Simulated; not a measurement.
# BaAlGeHIn2Lu6N2, PBE: a self-consistent calculation at fixed positions

Program: an electronic-structure code (development build), plane waves with its own PAW datasets. The cell is a stack of two films. It was generated, and needn't be a real material.

## Input

Lengths are in Å, energies in eV and positions fractional. Keys for the starting density, mixing and convergence are left out.

```yaml
crystal:
  lattice:
    - [4.282504, 0.04747, -0.021821]
    - [0.052056, 4.775742, 0.100245]
    - [-0.067938, 0.284601, 13.873644]
  atoms:
    - { symbol: Ba, position: [0.802136, 0.899686, 0.138011] }
    - { symbol: Al, position: [0.29942, 0.435749, 0.050173] }
    - { symbol: Ge, position: [0.294079, 0.360061, 0.228203] }
    - { symbol: H, position: [0.279707, 0.772488, 0.044236] }
    - { symbol: In, position: [0.981434, 0.476164, 0.552019] }
    - { symbol: In, position: [0.989136, 0.49094, 0.877497] }
    - { symbol: Lu, position: [0.975413, 0.991372, 0.387075] }
    - { symbol: Lu, position: [0.979159, 0.981493, 0.712653] }
    - { symbol: Lu, position: [0.482933, 0.485216, 0.386609] }
    - { symbol: Lu, position: [0.47692, 0.479254, 0.716332] }
    - { symbol: Lu, position: [0.483157, 0.98571, 0.548064] }
    - { symbol: Lu, position: [0.488233, 0.992892, 0.876453] }
    - { symbol: "N", position: [0.482018, 0.983563, 0.388201] }
    - { symbol: "N", position: [0.478037, 0.977056, 0.711764] }
kpoints:
  mp_grid: { grid: [4, 4, 2], shift: [0.5, 0.5, 0.0] }
magnetization:
  spin_polarized: false
scf:
  occupations: { method: fermi_dirac }
  lower_state_search: "off"
hamiltonian:
  pseudopotentials: { kind: paw }
  xc: pbe
basis:
  ecutwfc: 420
```

## Result

- Free energy: -111162.9526 eV per cell, -7940.2109 eV per atom (its zero depends on the PAW datasets)
- Energy extrapolated to zero smearing: -111162.8599 eV per cell
- Valence electrons: 214
- k-points at the start of the run: 16
- Spin: not polarised

Electrons near each atom are the smooth valence density's integral over a sphere (radii in Å: Ba 1.40, Al 1.40, Ge 1.40, H 0.66, In 1.40, Lu 1.40, N 1.02). The spheres may overlap, only waves up to 11 Å⁻¹ are summed, and the values aren't ionic charges.

| Atom | Electrons |
|---|---|
| Ba 1 | 7.40 |
| Al 2 | 2.21 |
| Ge 3 | 13.09 |
| H 4 | 0.70 |
| In 5 | 11.72 |
| In 6 | 11.64 |
| Lu 7 | 23.23 |
| Lu 8 | 23.32 |
| Lu 9 | 23.14 |
| Lu 10 | 23.07 |
| Lu 11 | 23.17 |
| Lu 12 | 22.93 |
| N 13 | 4.99 |
| N 14 | 5.05 |

Long-wave Fourier components of the smooth valence density, as its integral over the cell times exp(-iG·r), in electrons:

| h k l | d, Å | Re | Im |
|---|---|---|---|
| 0 0 1 | 13.864 | -50.0 | 32.7 |
| 0 0 2 | 6.932 | -20.3 | 29.3 |
| 0 1 0 | 4.772 | 26.2 | -4.70 |
| 0 0 3 | 4.621 | 4.92 | -21.6 |
| 0 1 1 | 4.571 | -13.8 | 17.2 |
| 0 1 -1 | 4.455 | 0.38 | -14.7 |
| 1 0 0 | 4.282 | -31.3 | -10.2 |
| 1 0 -1 | 4.103 | 12.2 | 9.50 |
| 1 0 1 | 4.079 | 0.98 | -9.44 |
| 0 1 2 | 4.009 | 13.1 | 12.7 |
| 0 1 -2 | 3.856 | 10.6 | 3.58 |
| 1 0 -2 | 3.660 | -3.39 | 16.1 |
| 1 0 2 | 3.626 | -2.98 | -0.27 |
| 0 0 4 | 3.466 | -26.4 | 25.1 |

This state isn't known to be the ground state.
